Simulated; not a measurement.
# Co4Pt8Cr4, PBE: a self-consistent calculation at fixed positions

Program: an electronic-structure code (development build), plane waves with its own PAW datasets. The cell is strained, with displaced atoms. It was generated, and needn't be a real material.

## Input

Lengths are in Å, energies in eV and positions fractional. Keys for the starting density, mixing and convergence are left out.

```yaml
crystal:
  lattice:
    - [7.647131, 0.387231, -0.01398]
    - [0.186759, 3.942726, 3.794581]
    - [-0.200472, -3.858904, 3.709126]
  atoms:
    - { symbol: Co, position: [0.256775, 0.731128, 0.287115] }
    - { symbol: Co, position: [0.262361, 0.285728, 0.727169] }
    - { symbol: Co, position: [0.712668, 0.799787, 0.227854] }
    - { symbol: Co, position: [0.771163, 0.261123, 0.743196] }
    - { symbol: Pt, position: [0.987552, 0.5565, 0.009761] }
    - { symbol: Pt, position: [0.994171, 0.971725, 0.488039] }
    - { symbol: Pt, position: [0.493597, 0.472692, 0.98447] }
    - { symbol: Pt, position: [0.491667, 0.98065, 0.486117] }
    - { symbol: Pt, position: [0.210553, 0.2874, 0.258099] }
    - { symbol: Pt, position: [0.283315, 0.749207, 0.764188] }
    - { symbol: Pt, position: [0.759687, 0.210422, 0.207634] }
    - { symbol: Pt, position: [0.765191, 0.714614, 0.768051] }
    - { symbol: Cr, position: [0.033491, 0.002177, 0.029076] }
    - { symbol: Cr, position: [0.99025, 0.51777, 0.521256] }
    - { symbol: Cr, position: [0.489689, 0.053914, 0.936732] }
    - { symbol: Cr, position: [0.481423, 0.45676, 0.491323] }
kpoints:
  mp_grid: { grid: [3, 4, 4], shift: [0.0, 0.0, 0.5] }
magnetization:
  spin_polarized: false
scf:
  occupations: { method: fermi_dirac }
  lower_state_search: "off"
hamiltonian:
  pseudopotentials: { kind: paw }
  xc: pbe
basis:
  ecutwfc: 420
```

## Result

- Free energy: -134194.5819 eV per cell, -8387.1614 eV per atom (its zero depends on the PAW datasets)
- Energy extrapolated to zero smearing: -134194.1110 eV per cell
- Valence electrons: 268
- k-points at the start of the run: 24
- Spin: not polarised

Electrons near each atom are the smooth valence density's integral over a sphere (radii in Å: Co 1.39, Pt 1.40, Cr 1.40). The spheres may overlap, only waves up to 11 Å⁻¹ are summed, and the values aren't ionic charges.

| Atom | Electrons |
|---|---|
| Co 1 | 16.98 |
| Co 2 | 17.03 |
| Co 3 | 16.96 |
| Co 4 | 16.76 |
| Pt 5 | 17.52 |
| Pt 6 | 17.16 |
| Pt 7 | 17.35 |
| Pt 8 | 17.18 |
| Pt 9 | 17.31 |
| Pt 10 | 17.30 |
| Pt 11 | 17.22 |
| Pt 12 | 17.43 |
| Cr 13 | 13.66 |
| Cr 14 | 13.63 |
| Cr 15 | 13.86 |
| Cr 16 | 13.56 |

Long-wave Fourier components of the smooth valence density, as its integral over the cell times exp(-iG·r), in electrons:

| h k l | d, Å | Re | Im |
|---|---|---|---|
| 1 0 0 | 7.619 | -0.57 | -3.66 |
| 0 1 0 | 5.459 | -4.15 | 1.21 |
| 0 0 1 | 5.338 | 0.97 | 2.31 |
| 1 1 0 | 4.584 | -0.66 | 14.5 |
| 1 0 -1 | 4.529 | 0.86 | 17.6 |
| 1 -1 0 | 4.304 | -1.61 | 3.25 |
| 1 0 1 | 4.230 | -0.48 | 2.52 |
| 0 1 -1 | 3.885 | -13.3 | 9.05 |
| 2 0 0 | 3.809 | -9.51 | 10.1 |
| 0 1 1 | 3.751 | -1.60 | -13.3 |
| 1 1 -1 | 3.611 | -4.10 | 5.48 |
| 1 -1 -1 | 3.372 | -15.5 | -3.45 |
| 1 1 1 | 3.358 | 6.67 | -3.32 |
| 1 -1 1 | 3.329 | 19.5 | -11.2 |

This state isn't known to be the ground state.
